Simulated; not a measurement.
# HoSn, PBE: a self-consistent calculation at fixed positions

Program: an electronic-structure code (development build), plane waves with its own PAW datasets. The cell is a known structure type with other elements put in, at an estimated volume. It was generated, and needn't be a real material.

## Input

Lengths are in Å, energies in eV and positions fractional. Keys for the starting density, mixing and convergence are left out.

```yaml
crystal:
  lattice:
    - [0.0, 2.987514, 2.987514]
    - [2.987514, 0.0, 2.987514]
    - [2.987514, 2.987514, 0.0]
  atoms:
    - { symbol: Ho, position: [0.5, 0.5, 0.5] }
    - { symbol: Sn, position: [0.0, 0.0, 0.0] }
kpoints:
  mp_grid: { grid: [5, 5, 5], shift: [0.0, 0.0, 0.0] }
magnetization:
  spin_polarized: false
scf:
  occupations: { method: fermi_dirac }
  lower_state_search: "off"
hamiltonian:
  pseudopotentials: { kind: paw }
  xc: pbe
basis:
  ecutwfc: 420
```

## Result

- Free energy: -17341.7820 eV per cell, -8670.8910 eV per atom (its zero depends on the PAW datasets)
- Energy extrapolated to zero smearing: -17341.4468 eV per cell
- Valence electrons: 35
- k-points at the start of the run: 10
- Spin: not polarised

Electrons near each atom are the smooth valence density's integral over a sphere (radii in Å: Ho 1.40, Sn 1.40). The spheres may overlap, only waves up to 11 Å⁻¹ are summed, and the values aren't ionic charges.

| Atom | Electrons |
|---|---|
| Ho 1 | 19.04 |
| Sn 2 | 12.45 |

Long-wave Fourier components of the smooth valence density, as its integral over the cell times exp(-iG·r), in electrons:

| h k l | d, Å | Re | Im |
|---|---|---|---|
| 0 1 0 | 3.450 | -5.65 | 0.00 |
| 1 0 0 | 3.450 | -5.65 | 0.00 |
| 0 0 1 | 3.450 | -5.65 | 0.00 |
| 1 1 1 | 3.450 | -5.65 | 0.00 |
| 0 1 1 | 2.987 | 21.6 | 0.00 |
| 1 0 1 | 2.987 | 21.6 | 0.00 |
| 1 1 0 | 2.987 | 21.6 | 0.00 |
| 0 1 -1 | 2.112 | 15.6 | 0.00 |
| 1 0 -1 | 2.112 | 15.6 | 0.00 |
| 1 1 2 | 2.112 | 15.6 | 0.00 |
| 1 2 1 | 2.112 | 15.6 | 0.00 |
| 1 -1 0 | 2.112 | 15.6 | 0.00 |
| 2 1 1 | 2.112 | 15.6 | 0.00 |
| 0 2 1 | 1.802 | -3.78 | 0.00 |

This state isn't known to be the ground state.
